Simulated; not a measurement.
# CrTiS2, a composed functional: a self-consistent calculation at fixed positions

Program: an electronic-structure code (development build), plane waves with its own PAW datasets. The cell is a known structure type with other elements put in, at an estimated volume. It was generated, and needn't be a real material.

## Input

Lengths are in Å, energies in eV and positions fractional. Keys for the starting density, mixing and convergence are left out.

```yaml
crystal:
  lattice:
    - [1.74734126, 3.02648075, 0.0]
    - [-1.74734126, 3.02648075, 0.0]
    - [0.0, -2.0176535, 6.24443009]
  atoms:
    - { symbol: Cr, position: [0.1475, 0.1475, 0.4425] }
    - { symbol: Ti, position: [0.0, 0.0, 0.0] }
    - { symbol: S, position: [0.2661, 0.2661, 0.7983] }
    - { symbol: S, position: [0.7417, 0.7417, 0.2251] }
kpoints:
  mp_grid: { grid: [6, 6, 3], shift: [0.5, 0.5, 0.0] }
magnetization:
  spin_polarized: false
scf:
  occupations: { method: fermi_dirac }
  lower_state_search: "off"
hamiltonian:
  pseudopotentials: { kind: paw }
  xc: { exchange: { pbe: 0.9, slater: 0.1 }, correlation: lyp }
basis:
  ecutwfc: 420
```

## Result

- Free energy: -7662.3952 eV per cell, -1915.5988 eV per atom (its zero depends on the PAW datasets)
- Energy extrapolated to zero smearing: -7662.2831 eV per cell
- Valence electrons: 38
- k-points at the start of the run: 33
- Spin: not polarised

Electrons near each atom are the smooth valence density's integral over a sphere (radii in Å: Cr 1.40, Ti 1.40, S 1.32). The spheres may overlap, only waves up to 11 Å⁻¹ are summed, and the values aren't ionic charges.

| Atom | Electrons |
|---|---|
| Cr 1 | 13.39 |
| Ti 2 | 11.28 |
| S 3 | 5.67 |
| S 4 | 5.64 |

Long-wave Fourier components of the smooth valence density, as its integral over the cell times exp(-iG·r), in electrons:

| h k l | d, Å | Re | Im |
|---|---|---|---|
| 0 0 1 | 6.244 | 0.94 | -4.57 |
| 0 0 2 | 3.122 | 9.67 | 7.14 |
| 1 0 0 | 2.988 | 12.5 | -7.51 |
| 0 1 0 | 2.988 | 12.5 | -7.51 |
| 1 1 -1 | 2.988 | 12.5 | 7.51 |
| 1 0 -1 | 2.880 | -0.30 | 8.54 |
| 0 1 -1 | 2.880 | -0.30 | 8.54 |
| 1 1 0 | 2.880 | -0.30 | -8.54 |
| 1 0 1 | 2.542 | 2.88 | 4.05 |
| 0 1 1 | 2.542 | 2.88 | 4.05 |
| 1 1 -2 | 2.542 | 2.88 | -4.05 |
| 1 0 -2 | 2.354 | 4.03 | -7.84 |
| 1 1 1 | 2.354 | 4.03 | 7.84 |
| 0 1 -2 | 2.354 | 4.03 | -7.84 |

This state isn't known to be the ground state.
